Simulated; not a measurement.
# Nb2Ru4Se8K2, r2SCAN: a self-consistent calculation at fixed positions

Program: an electronic-structure code (development build), plane waves with its own PAW datasets. The cell is a known structure type with other elements put in, at an estimated volume. It was generated, and needn't be a real material.

## Input

Lengths are in Å, energies in eV and positions fractional. Keys for the starting density, mixing and convergence are left out.

```yaml
crystal:
  lattice:
    - [-7.68447, 0.0, 0.0]
    - [0.0, 0.0, 5.692237]
    - [0.0, 9.444008, 2.846119]
  atoms:
    - { symbol: Nb, position: [0.75, 0.38882, 0.22198] }
    - { symbol: Nb, position: [0.25, 0.6108, 0.77802] }
    - { symbol: Ru, position: [0.0, 0.47897, 0.0] }
    - { symbol: Ru, position: [0.5, 0.47897, 0.0] }
    - { symbol: Se, position: [0.75, 0.74251, 0.00736] }
    - { symbol: Se, position: [0.25, 0.74987, 0.99264] }
    - { symbol: K, position: [0.75, 0.92936, 0.63428] }
    - { symbol: K, position: [0.25, 0.56364, 0.36572] }
    - { symbol: Se, position: [0.75, 0.53668, 0.42704] }
    - { symbol: Se, position: [0.25, 0.96372, 0.57296] }
    - { symbol: Ru, position: [0.75, 0.89225, 0.2155] }
    - { symbol: Ru, position: [0.25, 0.10775, 0.7845] }
    - { symbol: Se, position: [0.00761, 0.14145, 0.21846] }
    - { symbol: Se, position: [0.99239, 0.35991, 0.78154] }
    - { symbol: Se, position: [0.49239, 0.14145, 0.21846] }
    - { symbol: Se, position: [0.50761, 0.35991, 0.78154] }
kpoints:
  mp_grid: { grid: [3, 4, 2], shift: [0.0, 0.5, 0.0] }
magnetization:
  spin_polarized: false
scf:
  occupations: { method: fermi_dirac }
  lower_state_search: "off"
hamiltonian:
  pseudopotentials: { kind: paw }
  xc: r2scan
basis:
  ecutwfc: 500
```

## Result

- Free energy: -79609.3525 eV per cell, -4975.5845 eV per atom (its zero depends on the PAW datasets)
- Energy extrapolated to zero smearing: -79609.1882 eV per cell
- Valence electrons: 236
- k-points at the start of the run: 8
- Spin: not polarised

Electrons near each atom are the smooth valence density's integral over a sphere (radii in Å: Nb 1.40, Ru 1.40, Se 1.40, K 1.40). The spheres may overlap, only waves up to 11 Å⁻¹ are summed, and the values aren't ionic charges.

| Atom | Electrons |
|---|---|
| Nb 1 | 11.68 |
| Nb 2 | 11.68 |
| Ru 3 | 15.27 |
| Ru 4 | 15.27 |
| Se 5 | 15.34 |
| Se 6 | 15.34 |
| K 7 | 7.81 |
| K 8 | 7.81 |
| Se 9 | 15.18 |
| Se 10 | 15.18 |
| Ru 11 | 15.26 |
| Ru 12 | 15.26 |
| Se 13 | 15.26 |
| Se 14 | 15.26 |
| Se 15 | 15.26 |
| Se 16 | 15.26 |

Long-wave Fourier components of the smooth valence density, as its integral over the cell times exp(-iG·r), in electrons:

| h k l | d, Å | Re | Im |
|---|---|---|---|
| 0 0 1 | 9.444 | 45.1 | 0.00 |
| 1 0 1 | 5.961 | 48.7 | 0.00 |
| 1 0 -1 | 5.961 | -48.7 | 0.00 |
| 0 1 0 | 5.450 | -22.6 | -6.80 |
| 0 1 1 | 5.450 | -22.6 | -6.80 |
| 0 0 2 | 4.722 | -23.8 | 0.00 |
| 1 1 0 | 4.446 | -3.96 | -16.1 |
| 1 1 1 | 4.446 | 3.96 | 16.1 |
| 1 -1 0 | 4.446 | 3.96 | -16.1 |
| 1 -1 -1 | 4.446 | -3.96 | 16.1 |
| 0 1 2 | 4.222 | -26.3 | 18.3 |
| 0 1 -1 | 4.222 | -26.3 | 18.3 |
| 1 0 2 | 4.023 | 9.51 | 0.00 |
| 1 0 -2 | 4.023 | -9.51 | 0.00 |

This state isn't known to be the ground state.
